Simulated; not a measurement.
# Tb4Zn3Cd, r2SCAN: a self-consistent calculation at fixed positions

Program: an electronic-structure code (development build), plane waves with its own PAW datasets. The cell is a crystal's, with a point defect. It was generated, and needn't be a real material.

## Input

Lengths are in Å, energies in eV and positions fractional. Keys for the starting density, mixing and convergence are left out.

```yaml
crystal:
  lattice:
    - [7.360703, -0.024893, 0.072389]
    - [-0.024893, 7.351334, -0.054755]
    - [0.036194, -0.027377, 3.649666]
  atoms:
    - { symbol: Tb, position: [0.99096, 0.999696, 0.009263] }
    - { symbol: Tb, position: [0.003586, 0.501329, 0.998694] }
    - { symbol: Tb, position: [0.510422, 0.011154, 0.002843] }
    - { symbol: Tb, position: [0.504023, 0.496874, 0.996468] }
    - { symbol: Zn, position: [0.25126, 0.239533, 0.505113] }
    - { symbol: Cd, position: [0.252723, 0.740324, 0.489471] }
    - { symbol: Zn, position: [0.744532, 0.242914, 0.488247] }
    - { symbol: Zn, position: [0.757817, 0.754662, 0.499299] }
kpoints:
  mp_grid: { grid: [3, 3, 5], shift: [0.5, 0.0, 0.0] }
magnetization:
  spin_polarized: true
scf:
  occupations: { method: fermi_dirac }
hamiltonian:
  pseudopotentials: { kind: paw }
  xc: r2scan
basis:
  ecutwfc: 500
```

## Result

- Free energy: -58075.6709 eV per cell, -7259.4589 eV per atom (its zero depends on the PAW datasets)
- Energy extrapolated to zero smearing: -58075.5243 eV per cell
- Valence electrons: 132
- k-points at the start of the run: 23
- Spin: collinear
- Total spin moment of the cell: about 26.2 μB

Electrons near each atom are the smooth valence density's integral over a sphere (radii in Å: Tb 1.40, Zn 1.40, Cd 1.40). The spheres may overlap, only waves up to 11 Å⁻¹ are summed, and the values aren't ionic charges. The spin moments are the program's own, from other spheres that don't overlap.

| Atom | Electrons | Spin moment, μB |
|---|---|---|
| Tb 1 | 16.68 | 6.19 |
| Tb 2 | 16.68 | 6.20 |
| Tb 3 | 16.69 | 6.17 |
| Tb 4 | 16.68 | 6.20 |
| Zn 5 | 11.18 | 0.02 |
| Cd 6 | 18.86 | 0.02 |
| Zn 7 | 11.23 | 0.01 |
| Zn 8 | 11.19 | 0.02 |

Long-wave Fourier components of the smooth valence density, as its integral over the cell times exp(-iG·r), in electrons:

| h k l | d, Å | Re | Im |
|---|---|---|---|
| 1 0 0 | 7.359 | -0.23 | -5.23 |
| 0 1 0 | 7.351 | 0.40 | 5.99 |
| 1 -1 0 | 5.218 | -6.81 | 0.78 |
| 1 1 0 | 5.184 | 6.90 | 5.23 |
| 2 0 0 | 3.680 | 9.16 | -0.54 |
| 0 2 0 | 3.675 | 9.41 | -4.88 |
| 0 0 1 | 3.649 | 9.22 | -2.04 |
| 2 -1 0 | 3.299 | 1.41 | 7.29 |
| 1 -2 0 | 3.297 | 2.87 | 5.64 |
| 1 0 1 | 3.295 | 0.26 | 6.30 |
| 0 1 -1 | 3.288 | -1.02 | -5.10 |
| 2 1 0 | 3.282 | -2.52 | -5.38 |
| 1 2 0 | 3.280 | -2.22 | 7.94 |
| 0 1 1 | 3.249 | 0.18 | -7.55 |

This state isn't known to be the ground state. An open f shell has many self-consistent states, and a run often ends in a higher one.
